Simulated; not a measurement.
# Yb2Zn4, r2SCAN: a self-consistent calculation at fixed positions

Program: an electronic-structure code (development build), plane waves with its own PAW datasets. The cell is a known structure type with other elements put in, then strained and with its atoms displaced. It was generated, and needn't be a real material.

## Input

Lengths are in Å, energies in eV and positions fractional. Keys for the starting density, mixing and convergence are left out.

```yaml
crystal:
  lattice:
    - [-0.036295, 3.657683, 3.654981]
    - [3.658606, -0.013796, 3.632482]
    - [3.669113, 3.64569, -0.024302]
  atoms:
    - { symbol: Yb, position: [0.967522, 0.005122, 0.039127] }
    - { symbol: Yb, position: [0.230407, 0.248389, 0.264032] }
    - { symbol: Zn, position: [0.591593, 0.658356, 0.611967] }
    - { symbol: Zn, position: [0.142017, 0.6502, 0.588223] }
    - { symbol: Zn, position: [0.618851, 0.622688, 0.156188] }
    - { symbol: Zn, position: [0.632426, 0.144058, 0.541674] }
kpoints:
  mp_grid: { grid: [4, 4, 4], shift: [0.5, 0.5, 0.5] }
magnetization:
  spin_polarized: false
scf:
  occupations: { method: fermi_dirac }
  lower_state_search: "off"
hamiltonian:
  pseudopotentials: { kind: paw }
  xc: r2scan
basis:
  ecutwfc: 500
```

## Result

- Free energy: -40914.9377 eV per cell, -6819.1563 eV per atom (its zero depends on the PAW datasets)
- Energy extrapolated to zero smearing: -40914.8469 eV per cell
- Valence electrons: 96
- k-points at the start of the run: 32
- Spin: not polarised

Electrons near each atom are the smooth valence density's integral over a sphere (radii in Å: Yb 1.40, Zn 1.40). The spheres may overlap, only waves up to 11 Å⁻¹ are summed, and the values aren't ionic charges.

| Atom | Electrons |
|---|---|
| Yb 1 | 22.27 |
| Yb 2 | 22.25 |
| Zn 3 | 11.63 |
| Zn 4 | 11.63 |
| Zn 5 | 11.69 |
| Zn 6 | 11.75 |

Long-wave Fourier components of the smooth valence density, as its integral over the cell times exp(-iG·r), in electrons:

| h k l | d, Å | Re | Im |
|---|---|---|---|
| 1 0 0 | 4.260 | 5.35 | -3.57 |
| 0 0 1 | 4.241 | -2.98 | -18.2 |
| 0 1 0 | 4.225 | 7.39 | -4.55 |
| 1 1 1 | 4.204 | 5.59 | 3.77 |
| 0 1 1 | 3.682 | -3.22 | -4.44 |
| 1 0 1 | 3.659 | 7.33 | -0.14 |
| 1 1 0 | 3.656 | 4.41 | 0.25 |
| 1 0 -1 | 2.611 | 27.4 | 7.24 |
| 1 -1 0 | 2.604 | 28.7 | 7.57 |
| 0 1 -1 | 2.587 | 30.1 | 2.52 |
| 1 1 2 | 2.586 | 26.5 | 3.46 |
| 2 1 1 | 2.585 | 29.4 | 4.82 |
| 1 2 1 | 2.578 | 29.6 | -4.07 |
| 1 -1 -1 | 2.229 | 22.0 | 24.9 |

This state isn't known to be the ground state.
